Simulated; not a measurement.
# O6Sr2INd, r2SCAN: a self-consistent calculation at fixed positions

Program: an electronic-structure code (development build), plane waves with its own PAW datasets. The cell is a known structure type with other elements put in, at an estimated volume. It was generated, and needn't be a real material.

## Input

Lengths are in Å, energies in eV and positions fractional. Keys for the starting density, mixing and convergence are left out.

```yaml
crystal:
  lattice:
    - [0.0, 4.33414866, 4.33414866]
    - [4.33414866, 0.0, 4.33414866]
    - [4.33414866, 4.33414866, 0.0]
  atoms:
    - { symbol: O, position: [0.75, 0.25, 0.25] }
    - { symbol: O, position: [0.25, 0.75, 0.25] }
    - { symbol: O, position: [0.25, 0.75, 0.75] }
    - { symbol: O, position: [0.75, 0.25, 0.75] }
    - { symbol: O, position: [0.25, 0.25, 0.75] }
    - { symbol: O, position: [0.75, 0.75, 0.25] }
    - { symbol: Sr, position: [0.25, 0.25, 0.25] }
    - { symbol: Sr, position: [0.75, 0.75, 0.75] }
    - { symbol: I, position: [0.0, 0.0, 0.0] }
    - { symbol: Nd, position: [0.5, 0.5, 0.5] }
kpoints:
  mp_grid: { grid: [4, 4, 4], shift: [0.0, 0.0, 0.0] }
magnetization:
  spin_polarized: true
scf:
  occupations: { method: fermi_dirac }
hamiltonian:
  pseudopotentials: { kind: paw }
  xc: r2scan
basis:
  ecutwfc: 500
```

## Result

- Free energy: -25400.2304 eV per cell, -2540.0230 eV per atom (its zero depends on the PAW datasets)
- Energy extrapolated to zero smearing: -25400.2275 eV per cell
- Valence electrons: 87
- k-points at the start of the run: 8
- Spin: collinear
- Total spin moment of the cell: about 3.0 μB

Electrons near each atom are the smooth valence density's integral over a sphere (radii in Å: O 0.95, Sr 1.40, I 1.40, Nd 1.40). The spheres may overlap, only waves up to 11 Å⁻¹ are summed, and the values aren't ionic charges. The spin moments are the program's own, from other spheres that don't overlap.

| Atom | Electrons | Spin moment, μB |
|---|---|---|
| O 1 | 5.67 | -0.01 |
| O 2 | 5.67 | -0.01 |
| O 3 | 5.67 | -0.01 |
| O 4 | 5.67 | -0.01 |
| O 5 | 5.67 | -0.01 |
| O 6 | 5.67 | -0.01 |
| Sr 7 | 7.87 | 0.00 |
| Sr 8 | 7.87 | 0.00 |
| I 9 | 14.99 | 0.00 |
| Nd 10 | 12.08 | 2.82 |

Long-wave Fourier components of the smooth valence density, as its integral over the cell times exp(-iG·r), in electrons:

| h k l | d, Å | Re | Im |
|---|---|---|---|
| 0 0 1 | 5.005 | 3.10 | 0.00 |
| 0 1 0 | 5.005 | 3.10 | 0.00 |
| 1 0 0 | 5.005 | 3.10 | 0.00 |
| 1 1 1 | 5.005 | 3.10 | 0.00 |
| 0 1 1 | 4.334 | 19.8 | 0.00 |
| 1 0 1 | 4.334 | 19.8 | 0.00 |
| 1 1 0 | 4.334 | 19.8 | 0.00 |
| 0 1 -1 | 3.065 | 16.9 | 0.00 |
| 1 0 -1 | 3.065 | 16.9 | 0.00 |
| 1 1 2 | 3.065 | 16.9 | 0.00 |
| 1 2 1 | 3.065 | 16.9 | 0.00 |
| 1 -1 0 | 3.065 | 16.9 | 0.00 |
| 2 1 1 | 3.065 | 16.9 | 0.00 |
| 0 1 2 | 2.614 | 3.25 | 0.00 |

This state isn't known to be the ground state. An open f shell has many self-consistent states, and a run often ends in a higher one.
